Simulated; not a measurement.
# In2Te4K2, PBE: a self-consistent calculation at fixed positions

Program: an electronic-structure code (development build), plane waves with its own PAW datasets. The cell is strained, with displaced atoms. It was generated, and needn't be a real material.

## Input

Lengths are in Å, energies in eV and positions fractional. Keys for the starting density, mixing and convergence are left out.

```yaml
crystal:
  lattice:
    - [-4.192396, 4.306817, 3.627916]
    - [4.211905, -4.409868, 3.769217]
    - [3.971716, 4.189188, -3.746725]
  atoms:
    - { symbol: In, position: [0.760953, 0.250955, 0.506139] }
    - { symbol: In, position: [0.246902, 0.736857, 0.504088] }
    - { symbol: Te, position: [0.671069, 0.168714, 0.841082] }
    - { symbol: Te, position: [0.18401, 0.325672, 0.506141] }
    - { symbol: Te, position: [0.314396, 0.825006, 0.152054] }
    - { symbol: Te, position: [0.836531, 0.678104, 0.504519] }
    - { symbol: K, position: [0.244285, 0.243285, 0.011421] }
    - { symbol: K, position: [0.731812, 0.746627, 0.986518] }
kpoints:
  mp_grid: { grid: [4, 4, 3], shift: [0.0, 0.0, 0.5] }
magnetization:
  spin_polarized: false
scf:
  occupations: { method: fermi_dirac }
  lower_state_search: "off"
hamiltonian:
  pseudopotentials: { kind: paw }
  xc: pbe
basis:
  ecutwfc: 420
```

## Result

- Free energy: -42196.1549 eV per cell, -5274.5194 eV per atom (its zero depends on the PAW datasets)
- Energy extrapolated to zero smearing: -42196.1545 eV per cell
- Valence electrons: 108
- k-points at the start of the run: 26
- Spin: not polarised

Electrons near each atom are the smooth valence density's integral over a sphere (radii in Å: In 1.40, Te 1.40, K 1.40). The spheres may overlap, only waves up to 11 Å⁻¹ are summed, and the values aren't ionic charges.

| Atom | Electrons |
|---|---|
| In 1 | 11.49 |
| In 2 | 11.54 |
| Te 3 | 14.22 |
| Te 4 | 14.19 |
| Te 5 | 14.18 |
| Te 6 | 14.18 |
| K 7 | 7.85 |
| K 8 | 7.85 |

Long-wave Fourier components of the smooth valence density, as the integral over the cell of the density times exp(-iG·r), in electrons:

| h k l | d, Å | Re | Im |
|---|---|---|---|
| 1 -1 0 | 6.049 | -18.5 | 0.46 |
| 0 0 1 | 5.738 | -19.0 | 2.02 |
| 0 1 -1 | 5.653 | 1.45 | 0.37 |
| 1 0 0 | 5.500 | 1.06 | -1.41 |
| 0 1 0 | 5.496 | -0.13 | 0.38 |
| 1 0 -1 | 5.473 | 0.76 | 0.73 |
| 1 -1 1 | 4.242 | 3.40 | -0.60 |
| 1 -1 -1 | 4.088 | 5.25 | 0.11 |
| 1 1 -1 | 3.697 | 15.2 | -1.97 |
| 1 -2 1 | 3.453 | 30.8 | -1.19 |
| 2 -1 0 | 3.377 | 27.0 | -1.87 |
| 1 -2 0 | 3.374 | -29.6 | 0.69 |
| 2 -1 -1 | 3.330 | -30.8 | 1.09 |
| 0 1 -2 | 3.329 | -28.1 | -0.03 |

This state isn't known to be the ground state.
